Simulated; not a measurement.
# Lu2N2, PBE: a self-consistent calculation at fixed positions

Program: an electronic-structure code (development build), plane waves with its own PAW datasets. The cell is strained, with displaced atoms. It was generated, and needn't be a real material.

## Input

Lengths are in Å, energies in eV and positions fractional. Keys for the starting density, mixing and convergence are left out.

```yaml
crystal:
  lattice:
    - [-2.506641, 0.107983, 2.622889]
    - [2.219658, -0.051884, 2.335906]
    - [-0.159866, 4.682541, 0.056099]
  atoms:
    - { symbol: Lu, position: [0.947117, 0.032854, 0.02198] }
    - { symbol: Lu, position: [0.493893, 0.470494, 0.50506] }
    - { symbol: "N", position: [0.030022, 0.028427, 0.536152] }
    - { symbol: "N", position: [0.534675, 0.479046, 0.995883] }
kpoints:
  mp_grid: { grid: [5, 6, 4], shift: [0.0, 0.0, 0.5] }
magnetization:
  spin_polarized: false
scf:
  occupations: { method: fermi_dirac }
  lower_state_search: "off"
hamiltonian:
  pseudopotentials: { kind: paw }
  xc: pbe
basis:
  ecutwfc: 420
```

## Result

- Free energy: -30238.7963 eV per cell, -7559.6991 eV per atom (its zero depends on the PAW datasets)
- Energy extrapolated to zero smearing: -30238.7961 eV per cell
- Valence electrons: 60
- k-points at the start of the run: 60
- Spin: not polarised

Electrons near each atom are the smooth valence density's integral over a sphere (radii in Å: Lu 1.40, N 1.02). The spheres may overlap, only waves up to 11 Å⁻¹ are summed, and the values aren't ionic charges.

| Atom | Electrons |
|---|---|
| Lu 1 | 23.29 |
| Lu 2 | 23.15 |
| N 3 | 4.88 |
| N 4 | 4.94 |

Long-wave Fourier components of the smooth valence density, as its integral over the cell times exp(-iG·r), in electrons:

| h k l | d, Å | Re | Im |
|---|---|---|---|
| 0 0 1 | 4.674 | -0.06 | -1.09 |
| 1 0 0 | 3.618 | -0.98 | 5.58 |
| 0 1 0 | 3.217 | -0.10 | -8.15 |
| 1 0 1 | 2.953 | 27.2 | 5.51 |
| 1 0 -1 | 2.777 | 24.6 | 9.29 |
| 0 1 -1 | 2.693 | 25.5 | 1.89 |
| 0 1 1 | 2.609 | 24.6 | -2.18 |
| 1 1 0 | 2.466 | 35.4 | 3.92 |
| 1 -1 0 | 2.347 | 32.1 | 4.29 |
| 0 0 2 | 2.337 | 33.5 | -5.93 |
| 1 1 1 | 2.197 | 0.71 | -1.60 |
| 1 1 -1 | 2.166 | 0.03 | 0.23 |
| 1 -1 1 | 2.155 | -0.94 | 7.38 |
| 1 -1 -1 | 2.044 | -2.85 | 8.23 |

This state isn't known to be the ground state.
